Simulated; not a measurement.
# Lu4I4Br4, a composed functional: a self-consistent calculation at fixed positions

Program: an electronic-structure code (development build), plane waves with its own PAW datasets. The cell is a known structure type with other elements put in, at an estimated volume. It was generated, and needn't be a real material.

## Input

Lengths are in Å, energies in eV and positions fractional. Keys for the starting density, mixing and convergence are left out.

```yaml
crystal:
  lattice:
    - [8.153323, 0.0, 0.0]
    - [0.0, 4.616415, 0.0]
    - [0.0, 0.0, 9.542707]
  atoms:
    - { symbol: Lu, position: [0.72653, 0.75, 0.37198] }
    - { symbol: Lu, position: [0.77347, 0.25, 0.87198] }
    - { symbol: Lu, position: [0.22653, 0.75, 0.12802] }
    - { symbol: Lu, position: [0.27347, 0.25, 0.62802] }
    - { symbol: I, position: [0.02693, 0.25, 0.33271] }
    - { symbol: I, position: [0.47307, 0.75, 0.83271] }
    - { symbol: I, position: [0.52693, 0.25, 0.16729] }
    - { symbol: I, position: [0.97307, 0.75, 0.66729] }
    - { symbol: Br, position: [0.6442, 0.25, 0.5642] }
    - { symbol: Br, position: [0.8558, 0.75, 0.0642] }
    - { symbol: Br, position: [0.1442, 0.25, 0.9358] }
    - { symbol: Br, position: [0.3558, 0.75, 0.4358] }
kpoints:
  mp_grid: { grid: [3, 4, 2], shift: [0.5, 0.0, 0.5] }
magnetization:
  spin_polarized: false
scf:
  occupations: { method: fermi_dirac }
  lower_state_search: "off"
hamiltonian:
  pseudopotentials: { kind: paw }
  xc: { exchange: r2scan, correlation: pbe }
basis:
  ecutwfc: 500
```

## Result

- Free energy: -100258.9937 eV per cell, -8354.9161 eV per atom (its zero depends on the PAW datasets)
- Energy extrapolated to zero smearing: -100258.7943 eV per cell
- Valence electrons: 196
- k-points at the start of the run: 6
- Spin: not polarised

Electrons near each atom are the smooth valence density's integral over a sphere (radii in Å: Lu 1.40, I 1.40, Br 1.40). The spheres may overlap, only waves up to 11 Å⁻¹ are summed, and the values aren't ionic charges.

| Atom | Electrons |
|---|---|
| Lu 1 | 22.63 |
| Lu 2 | 22.63 |
| Lu 3 | 22.63 |
| Lu 4 | 22.63 |
| I 5 | 15.10 |
| I 6 | 15.10 |
| I 7 | 15.10 |
| I 8 | 15.10 |
| Br 9 | 6.16 |
| Br 10 | 6.16 |
| Br 11 | 6.16 |
| Br 12 | 6.16 |

Long-wave Fourier components of the smooth valence density, as its integral over the cell times exp(-iG·r), in electrons:

| h k l | d, Å | Re | Im |
|---|---|---|---|
| 1 0 1 | 6.199 | -7.03 | 0.00 |
| 1 0 -1 | 6.199 | -7.03 | 0.00 |
| 0 0 2 | 4.771 | -16.9 | 0.00 |
| 0 1 1 | 4.156 | 20.2 | 0.00 |
| 0 1 -1 | 4.156 | -20.2 | 0.00 |
| 1 0 2 | 4.118 | -61.0 | 0.00 |
| 1 0 -2 | 4.118 | 61.0 | 0.00 |
| 2 0 0 | 4.077 | -32.1 | 0.00 |
| 2 0 1 | 3.749 | -23.8 | 0.00 |
| 2 0 -1 | 3.749 | 23.8 | 0.00 |
| 1 1 1 | 3.703 | 44.6 | 0.00 |
| 1 1 -1 | 3.703 | 44.6 | 0.00 |
| 1 -1 1 | 3.703 | -44.6 | 0.00 |
| 1 -1 -1 | 3.703 | -44.6 | 0.00 |

This state isn't known to be the ground state.
